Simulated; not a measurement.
# Li4P2Cu2, a composed functional: a self-consistent calculation at fixed positions

Program: an electronic-structure code (development build), plane waves with its own PAW datasets. The cell is strained, with displaced atoms. It was generated, and needn't be a real material.

## Input

Lengths are in Å, energies in eV and positions fractional. Keys for the starting density, mixing and convergence are left out.

```yaml
crystal:
  lattice:
    - [2.016572, 3.491941, -0.002872]
    - [-2.020264, 3.494072, -0.007152]
    - [0.008174, -0.011051, 7.727234]
  atoms:
    - { symbol: Li, position: [0.240983, 0.28569, 0.570925] }
    - { symbol: Li, position: [0.606513, 0.773347, 0.389193] }
    - { symbol: Li, position: [0.396247, 0.294484, 0.855075] }
    - { symbol: Li, position: [0.544297, 0.70619, 0.10619] }
    - { symbol: P, position: [0.451043, 0.281638, 0.231785] }
    - { symbol: P, position: [0.687366, 0.655122, 0.754075] }
    - { symbol: Cu, position: [0.0169, 0.977087, 0.219514] }
    - { symbol: Cu, position: [0.978341, 0.948395, 0.798591] }
kpoints:
  mp_grid: { grid: [5, 5, 3], shift: [0.0, 0.0, 0.0] }
magnetization:
  spin_polarized: false
scf:
  occupations: { method: fermi_dirac }
  lower_state_search: "off"
hamiltonian:
  pseudopotentials: { kind: paw }
  xc:
    exchange: { pbe: { weight: 1.0, kappa: 1.196, mu: 0.1801 } }
    correlation: pbe
basis:
  ecutwfc: 420
```

## Result

- Free energy: -15540.3278 eV per cell, -1942.5410 eV per atom (its zero depends on the PAW datasets)
- Energy extrapolated to zero smearing: -15540.3205 eV per cell
- Valence electrons: 60
- k-points at the start of the run: 38
- Spin: not polarised

Electrons near each atom are the smooth valence density's integral over a sphere (radii in Å: Li 1.40, P 1.39, Cu 1.40). The spheres may overlap, only waves up to 11 Å⁻¹ are summed, and the values aren't ionic charges.

| Atom | Electrons |
|---|---|
| Li 1 | 2.79 |
| Li 2 | 3.11 |
| Li 3 | 3.46 |
| Li 4 | 3.55 |
| P 5 | 5.09 |
| P 6 | 4.89 |
| Cu 7 | 18.97 |
| Cu 8 | 18.84 |

Long-wave Fourier components of the smooth valence density, as the integral over the cell of the density times exp(-iG·r), in electrons:

| h k l | d, Å | Re | Im |
|---|---|---|---|
| 0 0 1 | 7.727 | 8.83 | -0.59 |
| 0 0 2 | 3.864 | -31.9 | 3.16 |
| 0 1 0 | 3.497 | 26.9 | 6.83 |
| 1 0 0 | 3.494 | 22.4 | 0.60 |
| 1 1 0 | 3.493 | 23.6 | 6.73 |
| 0 1 -1 | 3.190 | 7.94 | 4.46 |
| 1 1 -1 | 3.186 | 14.8 | 5.92 |
| 1 0 1 | 3.184 | 2.49 | 2.48 |
| 1 0 -1 | 3.183 | 8.87 | -0.94 |
| 0 1 1 | 3.182 | 4.88 | -0.05 |
| 1 1 1 | 3.179 | 3.47 | -0.68 |
| 0 1 -2 | 2.597 | -20.5 | -8.07 |
| 1 1 -2 | 2.595 | -17.9 | -7.75 |
| 1 0 2 | 2.592 | -24.6 | 0.29 |

This state isn't known to be the ground state.
